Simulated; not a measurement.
# Tb2Cl2B4H4, a composed functional: a self-consistent calculation at fixed positions

Program: an electronic-structure code (development build), plane waves with its own PAW datasets. The cell is a known structure type with other elements put in, then strained and with its atoms displaced. It was generated, and needn't be a real material.

## Input

Lengths are in Å, energies in eV and positions fractional. Keys for the starting density, mixing and convergence are left out.

```yaml
crystal:
  lattice:
    - [5.923043, 0.015161, 0.067368]
    - [0.00914, 3.733737, 0.056272]
    - [-2.153687, 0.089087, 6.272779]
  atoms:
    - { symbol: Tb, position: [0.29913, 0.254793, 0.11761] }
    - { symbol: Tb, position: [0.699948, 0.746599, 0.883535] }
    - { symbol: Cl, position: [0.242559, 0.756995, 0.434372] }
    - { symbol: Cl, position: [0.763546, 0.263188, 0.562241] }
    - { symbol: B, position: [0.090467, 0.749228, 0.910083] }
    - { symbol: B, position: [0.915537, 0.246395, 0.093287] }
    - { symbol: H, position: [0.11258, 0.756527, 0.775116] }
    - { symbol: H, position: [0.882796, 0.245497, 0.230123] }
    - { symbol: B, position: [0.570635, 0.737077, 0.169599] }
    - { symbol: B, position: [0.443289, 0.253531, 0.841875] }
    - { symbol: H, position: [0.687599, 0.745313, 0.308455] }
    - { symbol: H, position: [0.311891, 0.2495, 0.693366] }
kpoints:
  mp_grid: { grid: [3, 5, 3], shift: [0.5, 0.5, 0.0] }
magnetization:
  spin_polarized: false
scf:
  occupations: { method: gaussian, width: 0.0361 }
  lower_state_search: "off"
hamiltonian:
  pseudopotentials: { kind: paw }
  xc:
    exchange: { pbe: { weight: 1.0, kappa: 0.64, mu: 0.2775 } }
    correlation: { pbe: { weight: 1.0, beta: 0.0312 } }
basis:
  ecutwfc: 420
```

## Result

- Free energy: -22925.9970 eV per cell, -1910.4997 eV per atom (its zero depends on the PAW datasets)
- Energy extrapolated to zero smearing: -22925.9882 eV per cell
- Valence electrons: 68
- k-points at the start of the run: 23
- Spin: not polarised

Electrons near each atom are the smooth valence density's integral over a sphere (radii in Å: Tb 1.40, Cl 1.28, B 1.15, H 0.66). The spheres may overlap, only waves up to 11 Å⁻¹ are summed, and the values aren't ionic charges.

| Atom | Electrons |
|---|---|
| Tb 1 | 17.34 |
| Tb 2 | 17.33 |
| Cl 3 | 6.20 |
| Cl 4 | 6.19 |
| B 5 | 3.17 |
| B 6 | 3.13 |
| H 7 | 1.02 |
| H 8 | 0.97 |
| B 9 | 3.15 |
| B 10 | 3.11 |
| H 11 | 0.99 |
| H 12 | 0.89 |

Long-wave Fourier components of the smooth valence density, as its integral over the cell times exp(-iG·r), in electrons:

| h k l | d, Å | Re | Im |
|---|---|---|---|
| 0 0 1 | 6.295 | 20.0 | -0.35 |
| 1 0 0 | 5.623 | -8.70 | 0.09 |
| 1 0 -1 | 5.057 | 12.4 | -0.07 |
| 0 1 0 | 3.732 | -1.03 | 0.03 |
| 1 0 1 | 3.661 | -21.5 | -0.03 |
| 0 1 1 | 3.254 | -12.9 | -0.01 |
| 1 0 -2 | 3.210 | 17.1 | 0.41 |
| 0 1 -1 | 3.169 | 11.9 | 0.04 |
| 0 0 2 | 3.147 | 5.59 | 0.23 |
| 1 1 0 | 3.131 | -14.8 | -0.59 |
| 1 -1 0 | 3.089 | 15.5 | -0.25 |
| 1 -1 -1 | 3.019 | 21.4 | 0.56 |
| 1 1 -1 | 2.987 | -21.5 | 0.65 |
| 2 0 -1 | 2.933 | -13.7 | -0.73 |

This state isn't known to be the ground state.
